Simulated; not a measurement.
# Cm2O4, PBE: a self-consistent calculation at fixed positions

Program: an electronic-structure code (development build), plane waves with its own PAW datasets. The cell is strained, with displaced atoms. It was generated, and needn't be a real material.

## Input

Lengths are in Å, energies in eV and positions fractional. Keys for the starting density, mixing and convergence are left out.

```yaml
crystal:
  lattice:
    - [-5.290066, 2.437156, 2.693926]
    - [2.656337, -0.036187, 2.752722]
    - [2.755024, 2.792013, -0.134874]
  atoms:
    - { symbol: Cm, position: [0.012113, 0.056065, 0.964173] }
    - { symbol: Cm, position: [0.505899, 0.537964, 0.515238] }
    - { symbol: O, position: [0.137775, 0.388967, 0.380599] }
    - { symbol: O, position: [0.608414, 0.882224, 0.846415] }
    - { symbol: O, position: [0.383349, 0.077265, 0.191176] }
    - { symbol: O, position: [0.874572, 0.59287, 0.642603] }
kpoints:
  mp_grid: { grid: [3, 5, 5], shift: [0.5, 0.5, 0.0] }
magnetization:
  spin_polarized: false
scf:
  occupations: { method: fermi_dirac }
  lower_state_search: "off"
hamiltonian:
  pseudopotentials: { kind: paw }
  xc: pbe
basis:
  ecutwfc: 420
```

## Result

- Free energy: -34657.3633 eV per cell, -5776.2272 eV per atom (its zero depends on the PAW datasets)
- Energy extrapolated to zero smearing: -34656.9427 eV per cell
- Valence electrons: 60
- k-points at the start of the run: 38
- Spin: not polarised

Electrons near each atom are the smooth valence density's integral over a sphere (radii in Å: Cm 1.40, O 0.95). The spheres may overlap, only waves up to 11 Å⁻¹ are summed, and the values aren't ionic charges.

| Atom | Electrons |
|---|---|
| Cm 1 | 15.57 |
| Cm 2 | 15.75 |
| O 3 | 5.65 |
| O 4 | 5.66 |
| O 5 | 5.68 |
| O 6 | 5.67 |

Long-wave Fourier components of the smooth valence density, as the integral over the cell of the density times exp(-iG·r), in electrons:

| h k l | d, Å | Re | Im |
|---|---|---|---|
| 1 0 0 | 6.004 | -0.98 | -1.10 |
| 0 0 1 | 3.398 | -2.28 | 3.39 |
| 0 1 0 | 3.366 | -0.25 | -0.61 |
| 1 0 -1 | 3.303 | 23.3 | -2.16 |
| 1 -1 -1 | 3.254 | 1.21 | -2.25 |
| 1 -1 0 | 3.145 | 16.3 | 5.06 |
| 0 1 1 | 3.097 | 19.0 | -4.50 |
| 2 0 0 | 3.002 | 19.7 | -2.04 |
| 1 1 0 | 2.764 | -0.35 | -7.52 |
| 1 0 1 | 2.702 | 0.83 | 1.80 |
| 2 -1 -1 | 2.672 | 0.02 | 2.12 |
| 2 0 -1 | 2.563 | -0.53 | -4.23 |
| 2 -1 0 | 2.429 | 1.61 | -0.16 |
| 1 1 1 | 2.429 | 2.29 | 0.71 |

This state isn't known to be the ground state. Spin polarisation was switched off, and a magnetic state may lie much lower.
